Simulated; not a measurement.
# MnLi2Pd, PBEsol: a self-consistent calculation at fixed positions

Program: an electronic-structure code (development build), plane waves with its own PAW datasets. The cell is a known structure type with other elements put in, then strained and with its atoms displaced. It was generated, and needn't be a real material.

## Input

Lengths are in Å, energies in eV and positions fractional. Keys for the starting density, mixing and convergence are left out.

```yaml
crystal:
  lattice:
    - [-0.002833, 2.947624, 2.95324]
    - [2.949241, 0.001232, 2.949174]
    - [2.952098, 2.946416, -0.001625]
  atoms:
    - { symbol: Mn, position: [0.000133, 0.061993, 0.99404] }
    - { symbol: Li, position: [0.475921, 0.540558, 0.524025] }
    - { symbol: Li, position: [0.314163, 0.257039, 0.224307] }
    - { symbol: Pd, position: [0.7582, 0.709293, 0.744089] }
kpoints:
  mp_grid: { grid: [5, 5, 5], shift: [0.0, 0.0, 0.0] }
magnetization:
  spin_polarized: false
scf:
  occupations: { method: fermi_dirac }
  lower_state_search: "off"
hamiltonian:
  pseudopotentials: { kind: paw }
  xc: pbesol
basis:
  ecutwfc: 420
```

## Result

- Free energy: -11179.7483 eV per cell, -2794.9371 eV per atom (its zero depends on the PAW datasets)
- Energy extrapolated to zero smearing: -11179.6448 eV per cell
- Valence electrons: 39
- k-points at the start of the run: 63
- Spin: not polarised

Electrons near each atom are the smooth valence density's integral over a sphere (radii in Å: Mn 1.40, Li 1.40, Pd 1.40). The spheres may overlap, only waves up to 11 Å⁻¹ are summed, and the values aren't ionic charges.

| Atom | Electrons |
|---|---|
| Mn 1 | 14.62 |
| Li 2 | 3.26 |
| Li 3 | 3.14 |
| Pd 4 | 17.50 |

Long-wave Fourier components of the smooth valence density, as its integral over the cell times exp(-iG·r), in electrons:

| h k l | d, Å | Re | Im |
|---|---|---|---|
| 1 0 0 | 3.410 | 8.99 | 10.5 |
| 0 0 1 | 3.408 | 8.98 | 11.4 |
| 1 1 1 | 3.405 | 12.1 | -13.7 |
| 0 1 0 | 3.403 | 5.01 | 6.52 |
| 0 1 1 | 2.952 | -1.43 | -7.84 |
| 1 1 0 | 2.952 | -1.52 | -5.66 |
| 1 0 1 | 2.946 | -1.10 | 1.00 |
| 1 0 -1 | 2.089 | 18.2 | -1.34 |
| 2 1 1 | 2.086 | 17.6 | -2.35 |
| 1 1 2 | 2.085 | 17.8 | -1.07 |
| 1 -1 0 | 2.085 | 17.4 | 0.66 |
| 1 2 1 | 2.085 | 15.3 | -2.79 |
| 0 1 -1 | 2.084 | 17.7 | -2.00 |
| 2 1 0 | 1.781 | 6.66 | -7.60 |

This state isn't known to be the ground state.
